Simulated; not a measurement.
# Cs2Cd2Br6, PBE: a self-consistent calculation at fixed positions

Program: an electronic-structure code (development build), plane waves with its own PAW datasets. The cell is strained, with displaced atoms. It was generated, and needn't be a real material.

## Input

Lengths are in Å, energies in eV and positions fractional. Keys for the starting density, mixing and convergence are left out.

```yaml
crystal:
  lattice:
    - [3.853048, 6.393675, -0.041693]
    - [-3.869087, 6.402935, 0.143835]
    - [-0.161854, 0.051447, 6.711769]
  atoms:
    - { symbol: Cs, position: [0.339709, 0.324673, 0.630524] }
    - { symbol: Cs, position: [0.659883, 0.677375, 0.126728] }
    - { symbol: Cd, position: [0.999457, 0.001014, 0.379852] }
    - { symbol: Cd, position: [0.003092, 0.995859, 0.874826] }
    - { symbol: Br, position: [0.325721, 0.835744, 0.633854] }
    - { symbol: Br, position: [0.158672, 0.16473, 0.136066] }
    - { symbol: Br, position: [0.845887, 0.322329, 0.631777] }
    - { symbol: Br, position: [0.668579, 0.164448, 0.125074] }
    - { symbol: Br, position: [0.832811, 0.833543, 0.627328] }
    - { symbol: Br, position: [0.160111, 0.672554, 0.129945] }
kpoints:
  mp_grid: { grid: [3, 3, 3], shift: [0.5, 0.5, 0.0] }
magnetization:
  spin_polarized: false
scf:
  occupations: { method: fermi_dirac }
  lower_state_search: "off"
hamiltonian:
  pseudopotentials: { kind: paw }
  xc: pbe
basis:
  ecutwfc: 420
```

## Result

- Free energy: -44561.9479 eV per cell, -4456.1948 eV per atom (its zero depends on the PAW datasets)
- Energy extrapolated to zero smearing: -44561.9479 eV per cell
- Valence electrons: 100
- k-points at the start of the run: 14
- Spin: not polarised

Electrons near each atom are the smooth valence density's integral over a sphere (radii in Å: Cs 1.40, Cd 1.40, Br 1.40). The spheres may overlap, only waves up to 11 Å⁻¹ are summed, and the values aren't ionic charges.

| Atom | Electrons |
|---|---|
| Cs 1 | 6.68 |
| Cs 2 | 6.68 |
| Cd 3 | 18.70 |
| Cd 4 | 18.70 |
| Br 5 | 6.12 |
| Br 6 | 6.13 |
| Br 7 | 6.12 |
| Br 8 | 6.11 |
| Br 9 | 6.12 |
| Br 10 | 6.11 |

Long-wave Fourier components of the smooth valence density, as its integral over the cell times exp(-iG·r), in electrons:

| h k l | d, Å | Re | Im |
|---|---|---|---|
| 0 0 1 | 6.705 | -0.22 | 0.56 |
| 0 1 0 | 6.613 | 36.7 | 0.33 |
| 1 0 0 | 6.602 | 35.9 | -0.35 |
| 1 1 0 | 6.398 | 35.2 | 0.03 |
| 0 1 1 | 4.829 | 0.29 | 1.94 |
| 1 0 -1 | 4.784 | -1.73 | 0.57 |
| 1 1 1 | 4.665 | -0.93 | -0.10 |
| 1 0 1 | 4.628 | 0.35 | 1.00 |
| 0 1 -1 | 4.596 | -1.15 | 1.18 |
| 1 1 -1 | 4.593 | 0.68 | -0.98 |
| 1 -1 0 | 3.858 | 31.3 | -0.17 |
| 1 2 0 | 3.736 | 30.8 | -0.02 |
| 2 1 0 | 3.730 | 30.8 | -1.15 |
| 1 -1 -1 | 3.416 | -1.46 | -0.42 |

This state isn't known to be the ground state.
